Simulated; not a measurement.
# BaGe2As2, r2SCAN: a self-consistent calculation at fixed positions

Program: an electronic-structure code (development build), plane waves with its own PAW datasets. The cell is a known structure type with other elements put in, then strained and with its atoms displaced. It was generated, and needn't be a real material.

## Input

Lengths are in Å, energies in eV and positions fractional. Keys for the starting density, mixing and convergence are left out.

```yaml
crystal:
  lattice:
    - [-2.908605, 2.888547, -0.015134]
    - [0.02782, 2.881381, 6.704872]
    - [2.912654, 2.892624, 0.007215]
  atoms:
    - { symbol: Ba, position: [0.039533, 0.975108, 0.033691] }
    - { symbol: Ge, position: [0.771215, 0.483367, 0.270823] }
    - { symbol: Ge, position: [0.236369, 0.49949, 0.743853] }
    - { symbol: As, position: [0.631727, 0.703912, 0.640794] }
    - { symbol: As, position: [0.327458, 0.306578, 0.316935] }
kpoints:
  mp_grid: { grid: [5, 3, 5], shift: [0.0, 0.0, 0.0] }
magnetization:
  spin_polarized: false
scf:
  occupations: { method: methfessel_paxton, width: 0.0982 }
  lower_state_search: "off"
hamiltonian:
  pseudopotentials: { kind: paw }
  xc: r2scan
basis:
  ecutwfc: 500
```

## Result

- Free energy: -24298.4820 eV per cell, -4859.6964 eV per atom (its zero depends on the PAW datasets)
- Energy extrapolated to zero smearing: -24298.4812 eV per cell
- Valence electrons: 68
- k-points at the start of the run: 38
- Spin: not polarised

Electrons near each atom are the smooth valence density's integral over a sphere (radii in Å: Ba 1.40, Ge 1.40, As 1.40). The spheres may overlap, only waves up to 11 Å⁻¹ are summed, and the values aren't ionic charges.

| Atom | Electrons |
|---|---|
| Ba 1 | 7.35 |
| Ge 2 | 13.29 |
| Ge 3 | 13.27 |
| As 4 | 14.34 |
| As 5 | 14.46 |

Long-wave Fourier components of the smooth valence density, as the integral over the cell of the density times exp(-iG·r), in electrons:

| h k l | d, Å | Re | Im |
|---|---|---|---|
| 0 1 0 | 6.709 | -26.6 | 0.12 |
| 0 1 1 | 3.929 | -9.14 | -1.80 |
| 1 0 0 | 3.928 | -6.12 | -3.03 |
| 0 0 1 | 3.921 | -9.15 | -2.61 |
| 1 1 0 | 3.912 | -10.1 | -1.86 |
| 0 2 0 | 3.354 | 6.83 | 4.63 |
| 1 -1 0 | 3.033 | 19.3 | 2.01 |
| 0 2 1 | 3.029 | 22.6 | 1.60 |
| 0 1 -1 | 3.019 | 25.2 | -1.76 |
| 1 2 0 | 3.011 | 22.7 | 1.42 |
| 1 0 -1 | 2.911 | 3.91 | -0.63 |
| 1 1 1 | 2.891 | 3.36 | 3.80 |
| 1 -1 -1 | 2.678 | 15.9 | -1.18 |
| 1 1 -1 | 2.663 | 13.7 | 1.90 |

This state isn't known to be the ground state.
